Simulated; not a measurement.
# Ga2N2, r2SCAN: a self-consistent calculation at fixed positions

Program: an electronic-structure code (development build), plane waves with its own PAW datasets. The cell is a known structure type with other elements put in, at an estimated volume, with no exact symmetry. It was generated, and needn't be a real material.

## Input

Lengths are in Å, energies in eV and positions fractional. Keys for the starting density, mixing and convergence are left out.

```yaml
crystal:
  lattice:
    - [1.53357456, 2.79755515, -0.07468745]
    - [-1.60611006, 2.83943329, -0.05364808]
    - [-0.03417809, -0.12036902, 5.2840637]
  atoms:
    - { symbol: Ga, position: [0.16746, 0.412934, 0.982721] }
    - { symbol: Ga, position: [0.64745, 0.682965, 0.51885] }
    - { symbol: "N", position: [0.324771, 0.361927, 0.405632] }
    - { symbol: "N", position: [0.629565, 0.687409, 0.850181] }
kpoints:
  mp_grid: { grid: [7, 6, 4], shift: [0.0, 0.5, 0.0] }
magnetization:
  spin_polarized: false
scf:
  occupations: { method: fermi_dirac }
  lower_state_search: "off"
hamiltonian:
  pseudopotentials: { kind: paw }
  xc: r2scan
basis:
  ecutwfc: 500
```

## Result

- Free energy: -8350.3498 eV per cell, -2087.5875 eV per atom (its zero depends on the PAW datasets)
- Energy extrapolated to zero smearing: -8350.3498 eV per cell
- Valence electrons: 36
- k-points at the start of the run: 84
- Spin: not polarised

Electrons near each atom are the smooth valence density's integral over a sphere (radii in Å: Ga 1.40, N 1.02). The spheres may overlap, only waves up to 11 Å⁻¹ are summed, and the values aren't ionic charges.

| Atom | Electrons |
|---|---|
| Ga 1 | 13.04 |
| Ga 2 | 13.36 |
| N 3 | 4.96 |
| N 4 | 5.34 |

Long-wave Fourier components of the smooth valence density, as its integral over the cell times exp(-iG·r), in electrons:

| h k l | d, Å | Re | Im |
|---|---|---|---|
| 0 0 1 | 5.280 | -1.13 | 3.64 |
| 1 1 0 | 2.816 | -14.6 | -3.41 |
| 0 1 0 | 2.773 | -14.3 | 3.99 |
| 1 0 0 | 2.711 | -4.63 | -1.02 |
| 0 0 2 | 2.640 | 16.6 | 5.79 |
| 1 1 -1 | 2.533 | -7.16 | 8.78 |
| 0 1 -1 | 2.465 | 1.16 | -7.06 |
| 1 0 -1 | 2.446 | 11.8 | -8.92 |
| 0 1 1 | 2.445 | -6.48 | -9.07 |
| 1 1 1 | 2.438 | 1.12 | 5.53 |
| 1 0 1 | 2.379 | 5.44 | -10.8 |
| 1 1 -2 | 1.971 | -7.17 | 0.68 |
| 1 0 -2 | 1.925 | -3.32 | -1.22 |
| 0 1 -2 | 1.922 | -10.4 | 3.90 |

This state isn't known to be the ground state.
